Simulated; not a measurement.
# O8Mo2Zn2, LDA +U: a self-consistent calculation at fixed positions

Program: an electronic-structure code (development build), plane waves with its own PAW datasets. The cell is a known structure type with other elements put in, then strained and with its atoms displaced. It was generated, and needn't be a real material.

## Input

Lengths are in Å, energies in eV and positions fractional. Keys for the starting density, mixing and convergence are left out.

```yaml
crystal:
  lattice:
    - [-0.064126, 5.898462, 0.103849]
    - [5.354805, -3.008973, -0.063839]
    - [1.853096, -0.102488, -4.511721]
  atoms:
    - { symbol: O, position: [0.18065, 0.165155, 0.990161] }
    - { symbol: O, position: [0.95929, 0.772494, 0.561806] }
    - { symbol: O, position: [0.811266, 0.775074, 0.02141] }
    - { symbol: O, position: [0.990995, 0.216073, 0.457828] }
    - { symbol: O, position: [0.497332, 0.247569, 0.557226] }
    - { symbol: O, position: [0.226606, 0.726666, 0.018032] }
    - { symbol: O, position: [0.493944, 0.765738, 0.470056] }
    - { symbol: O, position: [0.751241, 0.224131, 0.00689] }
    - { symbol: Mo, position: [0.187356, 0.97347, 0.768709] }
    - { symbol: Mo, position: [0.854827, 0.002368, 0.274056] }
    - { symbol: Zn, position: [0.514814, 0.482525, 0.993981] }
    - { symbol: Zn, position: [0.992845, 0.491632, 0.475899] }
kpoints:
  mp_grid: { grid: [4, 4, 4], shift: [0.0, 0.0, 0.0] }
magnetization:
  spin_polarized: false
scf:
  occupations: { method: fermi_dirac }
  lower_state_search: "off"
hamiltonian:
  pseudopotentials: { kind: paw }
  xc: lda
  hubbard:
    projectors: all-electron-ortho-atomic
    sites: [{ species: Mo, l: d, u_eff: 0.55 }]
basis:
  ecutwfc: 420
```

## Result

- Free energy: -20616.8419 eV per cell, -1718.0702 eV per atom (its zero depends on the PAW datasets)
- Energy extrapolated to zero smearing: -20616.8418 eV per cell
- Valence electrons: 100
- k-points at the start of the run: 36
- Spin: not polarised

Electrons near each atom are the smooth valence density's integral over a sphere (radii in Å: O 0.95, Mo 1.40, Zn 1.40). The spheres may overlap, only waves up to 11 Å⁻¹ are summed, and the values aren't ionic charges.

| Atom | Electrons |
|---|---|
| O 1 | 5.81 |
| O 2 | 5.84 |
| O 3 | 5.74 |
| O 4 | 5.95 |
| O 5 | 5.66 |
| O 6 | 5.74 |
| O 7 | 5.54 |
| O 8 | 5.58 |
| Mo 9 | 14.40 |
| Mo 10 | 14.15 |
| Zn 11 | 11.44 |
| Zn 12 | 11.70 |

Eigenvalues of the Hubbard occupation matrices (for one spin):

- Mo 9 4d: 0.37 0.40 0.41 0.42 0.44
- Mo 10 4d: 0.39 0.40 0.41 0.42 0.42

Long-wave Fourier components of the smooth valence density, as the integral over the cell of the density times exp(-iG·r), in electrons:

| h k l | d, Å | Re | Im |
|---|---|---|---|
| 1 -1 0 | 5.072 | 10.8 | -4.30 |
| 1 0 0 | 5.041 | 15.5 | 1.70 |
| 0 1 0 | 4.919 | 7.17 | 0.76 |
| 0 0 1 | 4.505 | 0.76 | -0.78 |
| 0 1 1 | 4.220 | -0.10 | 1.18 |
| 1 -1 -1 | 3.828 | -6.14 | -5.08 |
| 1 0 1 | 3.674 | 1.83 | -6.70 |
| 1 0 -1 | 3.114 | -25.9 | 1.59 |
| 1 -1 1 | 3.042 | 32.7 | -5.13 |
| 2 -1 0 | 2.947 | -17.8 | 5.28 |
| 1 -2 -1 | 2.936 | -29.9 | 4.99 |
| 1 -2 0 | 2.874 | 7.11 | 0.26 |
| 1 1 0 | 2.857 | 10.6 | -0.42 |
| 1 1 1 | 2.854 | 24.8 | 0.21 |

This state isn't known to be the ground state.
